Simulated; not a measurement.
# Y2Se6Ag2Ba2, r2SCAN: a self-consistent calculation at fixed positions

Program: an electronic-structure code (development build), plane waves with its own PAW datasets. The cell is strained, with displaced atoms. It was generated, and needn't be a real material.

## Input

Lengths are in Å, energies in eV and positions fractional. Keys for the starting density, mixing and convergence are left out.

```yaml
crystal:
  lattice:
    - [4.226706, -0.008934, 0.022729]
    - [2.128138, -7.059546, 0.009429]
    - [-0.057029, -0.002935, -10.584741]
  atoms:
    - { symbol: "Y", position: [0.015271, 0.019565, 0.009173] }
    - { symbol: "Y", position: [0.989649, 0.006939, 0.524032] }
    - { symbol: Se, position: [0.658094, 0.701522, 0.960449] }
    - { symbol: Se, position: [0.411789, 0.255546, 0.456932] }
    - { symbol: Se, position: [0.405235, 0.271476, 0.049979] }
    - { symbol: Se, position: [0.655299, 0.726317, 0.563403] }
    - { symbol: Ag, position: [0.539986, 0.940311, 0.744197] }
    - { symbol: Ag, position: [0.476521, 0.033769, 0.227162] }
    - { symbol: Se, position: [0.110187, 0.852296, 0.248185] }
    - { symbol: Se, position: [0.960821, 0.128677, 0.745082] }
    - { symbol: Ba, position: [0.234586, 0.489814, 0.753212] }
    - { symbol: Ba, position: [0.760351, 0.455891, 0.260651] }
kpoints:
  mp_grid: { grid: [5, 3, 2], shift: [0.0, 0.5, 0.5] }
magnetization:
  spin_polarized: false
scf:
  occupations: { method: cold, width: 0.0127 }
  lower_state_search: "off"
hamiltonian:
  pseudopotentials: { kind: paw }
  xc: r2scan
basis:
  ecutwfc: 500
```

## Result

- Free energy: -67744.8904 eV per cell, -5645.4075 eV per atom (its zero depends on the PAW datasets)
- Energy extrapolated to zero smearing: -67744.8904 eV per cell
- Valence electrons: 176
- k-points at the start of the run: 15
- Spin: not polarised

Electrons near each atom are the smooth valence density's integral over a sphere (radii in Å: Y 1.40, Se 1.40, Ag 1.40, Ba 1.40). The spheres may overlap, only waves up to 11 Å⁻¹ are summed, and the values aren't ionic charges.

| Atom | Electrons |
|---|---|
| Y 1 | 8.80 |
| Y 2 | 8.93 |
| Se 3 | 15.04 |
| Se 4 | 15.18 |
| Se 5 | 15.23 |
| Se 6 | 15.20 |
| Ag 7 | 18.31 |
| Ag 8 | 18.32 |
| Se 9 | 15.29 |
| Se 10 | 15.42 |
| Ba 11 | 7.33 |
| Ba 12 | 7.34 |

Long-wave Fourier components of the smooth valence density, as its integral over the cell times exp(-iG·r), in electrons:

| h k l | d, Å | Re | Im |
|---|---|---|---|
| 0 0 1 | 10.584 | 1.87 | 2.03 |
| 0 1 0 | 7.055 | 46.3 | -0.89 |
| 0 1 1 | 5.872 | -8.14 | -0.28 |
| 0 1 -1 | 5.869 | 4.76 | -0.24 |
| 0 0 2 | 5.292 | -11.8 | -13.6 |
| 0 1 2 | 4.235 | -25.9 | -14.1 |
| 0 1 -2 | 4.232 | -29.1 | 5.11 |
| 1 1 0 | 4.053 | -22.4 | -1.94 |
| 1 0 0 | 4.044 | -28.3 | 3.71 |
| 1 1 -1 | 3.798 | -15.2 | 2.88 |
| 1 0 -1 | 3.791 | 16.2 | -6.90 |
| 1 1 1 | 3.773 | 14.3 | -7.09 |
| 1 0 1 | 3.765 | -19.3 | 3.25 |
| 0 0 3 | 3.528 | 0.72 | 1.27 |

This state isn't known to be the ground state.
